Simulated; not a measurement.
# Cs4Se4Mn2, r2SCAN with spin-orbit coupling: a self-consistent calculation at fixed positions

Program: an electronic-structure code (development build), plane waves with its own PAW datasets. The cell is a known structure type with other elements put in, at an estimated volume. It was generated, and needn't be a real material.

## Input

Lengths are in Å, energies in eV and positions fractional. Keys for the starting density, mixing and convergence are left out.

```yaml
crystal:
  lattice:
    - [0.0, 0.0, 6.735658]
    - [7.532789, 0.0, 0.0]
    - [3.766395, 7.02408, -3.367829]
  atoms:
    - { symbol: Cs, position: [0.14753, 0.19177, 0.29506] }
    - { symbol: Cs, position: [0.85247, 0.80823, 0.70494] }
    - { symbol: Cs, position: [0.35247, 0.48683, 0.70494] }
    - { symbol: Cs, position: [0.64753, 0.51317, 0.29506] }
    - { symbol: Se, position: [0.89752, 0.29268, 0.79504] }
    - { symbol: Se, position: [0.10248, 0.70732, 0.20496] }
    - { symbol: Se, position: [0.60248, 0.08772, 0.20496] }
    - { symbol: Se, position: [0.39752, 0.91228, 0.79504] }
    - { symbol: Mn, position: [0.25, 0.0, 0.0] }
    - { symbol: Mn, position: [0.75, 0.0, 0.0] }
kpoints:
  mp_grid: { grid: [3, 3, 3], shift: [0.0, 0.0, 0.0] }
magnetization:
  noncollinear: true
  spin_orbit: true
scf:
  occupations: { method: fermi_dirac, width: 0.0183 }
hamiltonian:
  pseudopotentials: { kind: paw_fr }
  xc: r2scan
basis:
  ecutwfc: 500
```

## Result

- Free energy: -52402.1209 eV per cell, -5240.2121 eV per atom (its zero depends on the PAW datasets)
- Energy extrapolated to zero smearing: -52402.1209 eV per cell
- Valence electrons: 130
- k-points at the start of the run: 27 (the crystal's symmetry wasn't imposed)
- Spin: spinor wavefunctions, with every site's spin moment under 0.01 μB

Electrons near each atom are the smooth valence density's integral over a sphere (radii in Å: Cs 1.40, Se 1.40, Mn 1.40). The spheres may overlap, only waves up to 11 Å⁻¹ are summed, and the values aren't ionic charges.

| Atom | Electrons |
|---|---|
| Cs 1 | 6.69 |
| Cs 2 | 6.69 |
| Cs 3 | 6.69 |
| Cs 4 | 6.69 |
| Se 5 | 15.03 |
| Se 6 | 15.03 |
| Se 7 | 15.03 |
| Se 8 | 15.03 |
| Mn 9 | 14.04 |
| Mn 10 | 14.04 |

Long-wave Fourier components of the smooth valence density, as its integral over the cell times exp(-iG·r), in electrons:

| h k l | d, Å | Re | Im |
|---|---|---|---|
| 0 0 1 | 7.024 | 36.5 | 0.00 |
| 0 1 1 | 6.639 | 36.0 | 0.00 |
| 0 1 0 | 6.639 | 36.0 | 0.00 |
| 1 0 0 | 6.074 | 0.03 | 0.00 |
| 1 0 -1 | 6.074 | 0.03 | 0.00 |
| 1 1 0 | 5.021 | -0.03 | 0.00 |
| 1 -1 -1 | 5.021 | 0.04 | 0.00 |
| 1 1 1 | 4.085 | 30.7 | 0.00 |
| 1 -1 -2 | 4.085 | 30.8 | 0.00 |
| 1 1 -1 | 4.085 | -30.7 | 0.00 |
| 1 -1 0 | 4.085 | -30.7 | 0.00 |
| 0 1 2 | 3.977 | 26.2 | 0.00 |
| 0 1 -1 | 3.977 | 26.2 | 0.00 |
| 1 0 1 | 3.845 | -0.10 | 0.00 |

A later search on this cell and these settings reached a state 820 meV per atom lower, so the state above isn't the ground state.
